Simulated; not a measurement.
# B2Os3Lu, PBE with spin-orbit coupling: a self-consistent calculation at fixed positions

Program: an electronic-structure code (development build), plane waves with its own PAW datasets. The cell is strained, with displaced atoms. It was generated, and needn't be a real material.

## Input

Lengths are in Å, energies in eV and positions fractional. Keys for the starting density, mixing and convergence are left out.

```yaml
crystal:
  lattice:
    - [5.401227, -0.051487, 0.091331]
    - [-2.745203, 4.921714, -0.223152]
    - [0.051299, -0.115114, 3.062694]
  atoms:
    - { symbol: B, position: [0.264405, 0.624313, 0.996668] }
    - { symbol: B, position: [0.678307, 0.321777, 0.007826] }
    - { symbol: Os, position: [0.538038, 0.989736, 0.442564] }
    - { symbol: Os, position: [0.496695, 0.471941, 0.498443] }
    - { symbol: Os, position: [0.020881, 0.560278, 0.553813] }
    - { symbol: Lu, position: [0.0229, 0.971977, 0.989085] }
kpoints:
  mp_grid: { grid: [4, 4, 6], shift: [0.0, 0.0, 0.5] }
magnetization:
  noncollinear: true
  spin_orbit: true
scf:
  occupations: { method: fermi_dirac }
hamiltonian:
  pseudopotentials: { kind: paw_fr }
  xc: pbe
basis:
  ecutwfc: 420
```

## Result

- Free energy: -49302.6002 eV per cell, -8217.1000 eV per atom (its zero depends on the PAW datasets)
- Energy extrapolated to zero smearing: -49302.5325 eV per cell
- Valence electrons: 79
- k-points at the start of the run: 48
- Spin: spinor wavefunctions, with every site's spin moment under 0.01 μB

Electrons near each atom are the smooth valence density's integral over a sphere (radii in Å: B 1.15, Os 1.40, Lu 1.40). The spheres may overlap, only waves up to 11 Å⁻¹ are summed, and the values aren't ionic charges.

| Atom | Electrons |
|---|---|
| B 1 | 3.68 |
| B 2 | 3.23 |
| Os 3 | 15.00 |
| Os 4 | 15.03 |
| Os 5 | 15.67 |
| Lu 6 | 23.11 |

Long-wave Fourier components of the smooth valence density, as its integral over the cell times exp(-iG·r), in electrons:

| h k l | d, Å | Re | Im |
|---|---|---|---|
| 0 1 0 | 4.885 | 6.68 | 6.61 |
| 1 -1 0 | 4.759 | 5.43 | -7.95 |
| 1 0 0 | 4.692 | 7.36 | -2.17 |
| 0 0 1 | 3.055 | -6.40 | 0.90 |
| 1 -2 0 | 2.810 | 7.85 | 2.53 |
| 1 1 0 | 2.768 | 11.0 | 8.57 |
| 2 -1 0 | 2.699 | 7.18 | -10.6 |
| 0 1 -1 | 2.680 | 23.0 | 4.87 |
| 1 -1 1 | 2.650 | 21.8 | -3.08 |
| 1 0 -1 | 2.568 | 20.9 | -9.25 |
| 1 0 1 | 2.552 | 23.2 | 3.38 |
| 0 1 1 | 2.509 | 19.6 | -3.05 |
| 1 -1 -1 | 2.499 | 17.5 | -4.96 |
| 0 2 0 | 2.443 | 32.1 | 3.42 |

This state isn't known to be the ground state.
